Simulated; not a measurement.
# ONCH2, PBE: a self-consistent calculation at fixed positions

Program: an electronic-structure code (development build), plane waves with its own PAW datasets. The system is an isolated atom, molecule or cluster in a periodic box.

## Input

Lengths are in Å, energies in eV and positions fractional. Keys for the starting density, mixing and convergence are left out.

```yaml
crystal:
  lattice:
    - [11.552664, 0.0, 0.0]
    - [0.0, 9.395105, 0.0]
    - [0.0, 0.0, 10.186061]
  atoms:
    - { symbol: O, position: [0.416969932, 0.52330907, 0.407651638] }
    - { symbol: "N", position: [0.502635682, 0.467817977, 0.483512032] }
    - { symbol: C, position: [0.5802176, 0.558396972, 0.532954763], spin: 1.0 }
    - { symbol: H, position: [0.356586444, 0.441603028, 0.414256653] }
    - { symbol: H, position: [0.643413556, 0.514890862, 0.592348362] }
kpoints:
  mp_grid: { grid: [1, 1, 1], shift: [0.0, 0.0, 0.0] }
magnetization:
  spin_polarized: true
scf:
  occupations: { method: fermi_dirac }
hamiltonian:
  pseudopotentials: { kind: paw }
  xc: pbe
basis:
  ecutwfc: 420
```

## Result

- Free energy: -1229.2356 eV per cell, -245.8471 eV per atom (its zero depends on the PAW datasets)
- Energy extrapolated to zero smearing: -1229.2353 eV per cell
- Valence electrons: 17
- k-points at the start of the run: 1
- Spin: collinear
- Total spin moment of the cell: about 1.0 μB

Electrons near each atom are the smooth valence density's integral over a sphere (radii in Å: O 0.95, N 1.02, C 1.06, H 0.66). The spheres may overlap, only waves up to 11 Å⁻¹ are summed, and the values aren't ionic charges. The spin moments are the program's own, from other spheres that don't overlap.

| Atom | Electrons | Spin moment, μB |
|---|---|---|
| O 1 | 5.91 | 0.03 |
| N 2 | 5.38 | 0.08 |
| C 3 | 4.27 | 0.13 |
| H 4 | 0.88 | 0.00 |
| H 5 | 0.92 | 0.02 |

Long-wave Fourier components of the smooth valence density, as its integral over the cell times exp(-iG·r), in electrons:

| h k l | d, Å | Re | Im |
|---|---|---|---|
| 1 0 0 | 11.553 | -14.6 | -0.93 |
| 0 0 1 | 10.186 | -15.0 | -2.90 |
| 0 1 0 | 9.395 | -15.7 | 1.11 |
| 1 0 1 | 7.640 | 10.3 | 3.04 |
| 1 0 -1 | 7.640 | 15.5 | -2.02 |
| 1 1 0 | 7.289 | 13.1 | 0.18 |
| 1 -1 0 | 7.289 | 13.9 | 1.83 |
| 0 1 1 | 6.906 | 13.7 | 1.88 |
| 0 1 -1 | 6.906 | 13.8 | -3.70 |
| 1 1 1 | 5.928 | -9.07 | -2.71 |
| 1 1 -1 | 5.928 | -13.9 | 2.81 |
| 1 -1 1 | 5.928 | -9.93 | -3.38 |
| 1 -1 -1 | 5.928 | -14.7 | 0.87 |
| 2 0 0 | 5.776 | 8.84 | 1.65 |

This state isn't known to be the ground state.
